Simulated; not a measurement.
# Li8H8Rh2, r2SCAN: a self-consistent calculation at fixed positions

Program: an electronic-structure code (development build), plane waves with its own PAW datasets. The cell is a slab in vacuum. It was generated, and needn't be a real material.

## Input

Lengths are in Å, energies in eV and positions fractional. Keys for the starting density, mixing and convergence are left out.

```yaml
crystal:
  lattice:
    - [4.857406, 0.0, 0.0]
    - [-0.833608, -4.778962, 0.0]
    - [0.0, 0.0, 23.14963287]
  atoms:
    - { symbol: Li, position: [0.610882, 0.233913, 0.36717645] }
    - { symbol: Li, position: [0.285309, 0.517795, 0.51607683] }
    - { symbol: Li, position: [0.146001, 0.50159, 0.39520243] }
    - { symbol: Li, position: [0.840719, 0.821745, 0.53573271] }
    - { symbol: Li, position: [0.170818, 0.992479, 0.4513013] }
    - { symbol: Li, position: [0.869544, 0.310919, 0.58865122] }
    - { symbol: Li, position: [0.707474, 0.729881, 0.42907735] }
    - { symbol: Li, position: [0.396182, 0.071038, 0.56936807] }
    - { symbol: H, position: [0.343186, 0.863587, 0.37494013] }
    - { symbol: H, position: [0.030557, 0.097707, 0.5294055] }
    - { symbol: H, position: [0.518302, 0.909266, 0.48123114] }
    - { symbol: H, position: [0.195758, 0.213018, 0.63282355] }
    - { symbol: H, position: [0.505769, 0.389566, 0.42700681] }
    - { symbol: H, position: [0.159075, 0.699547, 0.58751377] }
    - { symbol: H, position: [0.027826, 0.623839, 0.46892014] }
    - { symbol: H, position: [0.715428, 0.925301, 0.6146276] }
    - { symbol: Rh, position: [0.790041, 0.239028, 0.47569295] }
    - { symbol: Rh, position: [0.483438, 0.531074, 0.6262836] }
kpoints:
  mp_grid: { grid: [4, 4, 1], shift: [0.0, 0.5, 0.0] }
magnetization:
  spin_polarized: false
scf:
  occupations: { method: fermi_dirac }
  lower_state_search: "off"
hamiltonian:
  pseudopotentials: { kind: paw }
  xc: r2scan
efield:
  axis: 3
  dipole_correction: true
basis:
  ecutwfc: 500
```

## Result

- Free energy: -14599.7259 eV per cell, -811.0959 eV per atom (its zero depends on the PAW datasets)
- Energy extrapolated to zero smearing: -14599.6448 eV per cell
- Valence electrons: 66
- k-points at the start of the run: 8
- Spin: not polarised

Electrons near each atom are the smooth valence density's integral over a sphere (radii in Å: Li 1.40, H 0.66, Rh 1.40). The spheres may overlap, only waves up to 11 Å⁻¹ are summed, and the values aren't ionic charges.

| Atom | Electrons |
|---|---|
| Li 1 | 2.69 |
| Li 2 | 2.86 |
| Li 3 | 2.75 |
| Li 4 | 3.20 |
| Li 5 | 3.01 |
| Li 6 | 2.91 |
| Li 7 | 2.99 |
| Li 8 | 2.88 |
| H 9 | 0.62 |
| H 10 | 0.69 |
| H 11 | 0.66 |
| H 12 | 0.61 |
| H 13 | 0.67 |
| H 14 | 0.59 |
| H 15 | 0.67 |
| H 16 | 0.61 |
| Rh 17 | 16.28 |
| Rh 18 | 15.97 |

Long-wave Fourier components of the smooth valence density, as its integral over the cell times exp(-iG·r), in electrons:

| h k l | d, Å | Re | Im |
|---|---|---|---|
| 0 0 1 | 23.150 | -56.2 | 7.75 |
| 0 0 2 | 11.575 | 32.4 | -9.44 |
| 0 0 3 | 7.716 | -7.58 | 3.13 |
| 0 0 4 | 5.787 | -6.52 | 7.78 |
| 1 0 0 | 4.785 | -9.72 | 10.2 |
| 0 1 0 | 4.779 | -11.1 | -10.8 |
| 1 0 1 | 4.686 | 8.13 | -19.1 |
| 1 0 -1 | 4.686 | 2.52 | -1.92 |
| 0 1 1 | 4.680 | 4.14 | 2.39 |
| 0 1 -1 | 4.680 | 10.3 | 18.9 |
| 0 0 5 | 4.630 | 6.43 | -17.1 |
| 1 0 2 | 4.422 | 0.16 | 23.1 |
| 1 0 -2 | 4.422 | 9.62 | -1.02 |
| 0 1 2 | 4.417 | 6.88 | 0.89 |

This state isn't known to be the ground state.
